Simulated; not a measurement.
# B4Lu2, BLYP: a self-consistent calculation at fixed positions

Program: an electronic-structure code (development build), plane waves with its own PAW datasets. The cell is strained, with displaced atoms. It was generated, and needn't be a real material.

## Input

Lengths are in Å, energies in eV and positions fractional. Keys for the starting density, mixing and convergence are left out.

```yaml
crystal:
  lattice:
    - [4.865187, 2.772631, 0.003305]
    - [-1.604615, 2.742989, -0.017051]
    - [0.011627, -0.01578, 3.642301]
  atoms:
    - { symbol: B, position: [0.169608, 0.495626, 0.515142] }
    - { symbol: B, position: [0.687071, 0.946142, 0.533675] }
    - { symbol: B, position: [0.342437, 0.952876, 0.476164] }
    - { symbol: B, position: [0.811649, 0.533862, 0.486285] }
    - { symbol: Lu, position: [0.988817, 0.987667, 0.948187] }
    - { symbol: Lu, position: [0.488478, 0.494138, 0.012696] }
kpoints:
  mp_grid: { grid: [3, 6, 5], shift: [0.5, 0.5, 0.0] }
magnetization:
  spin_polarized: false
scf:
  occupations: { method: fermi_dirac }
  lower_state_search: "off"
hamiltonian:
  pseudopotentials: { kind: paw }
  xc: blyp
basis:
  ecutwfc: 420
```

## Result

- Free energy: -30138.9494 eV per cell, -5023.1582 eV per atom (its zero depends on the PAW datasets)
- Energy extrapolated to zero smearing: -30138.9205 eV per cell
- Valence electrons: 62
- k-points at the start of the run: 45
- Spin: not polarised

Electrons near each atom are the smooth valence density's integral over a sphere (radii in Å: B 1.15, Lu 1.40). The spheres may overlap, only waves up to 11 Å⁻¹ are summed, and the values aren't ionic charges.

| Atom | Electrons |
|---|---|
| B 1 | 3.12 |
| B 2 | 3.43 |
| B 3 | 3.15 |
| B 4 | 3.37 |
| Lu 5 | 23.35 |
| Lu 6 | 23.33 |

Long-wave Fourier components of the smooth valence density, as the integral over the cell of the density times exp(-iG·r), in electrons:

| h k l | d, Å | Re | Im |
|---|---|---|---|
| 1 0 0 | 5.599 | -0.18 | 0.28 |
| 0 0 1 | 3.642 | 29.8 | 4.76 |
| 0 1 0 | 3.178 | -0.17 | 2.10 |
| 1 0 1 | 3.055 | -1.52 | 6.69 |
| 1 0 -1 | 3.052 | -0.02 | -7.35 |
| 2 0 0 | 2.800 | 29.5 | 4.79 |
| 1 -1 0 | 2.777 | 31.0 | 0.83 |
| 1 1 0 | 2.750 | 29.7 | 3.96 |
| 0 1 -1 | 2.407 | -0.25 | -6.27 |
| 0 1 1 | 2.382 | -1.07 | 5.59 |
| 2 0 1 | 2.221 | 28.5 | 6.96 |
| 1 -1 1 | 2.219 | 27.6 | 3.56 |
| 2 0 -1 | 2.219 | 28.6 | 0.55 |
| 1 1 -1 | 2.204 | 29.0 | 0.40 |

This state isn't known to be the ground state.
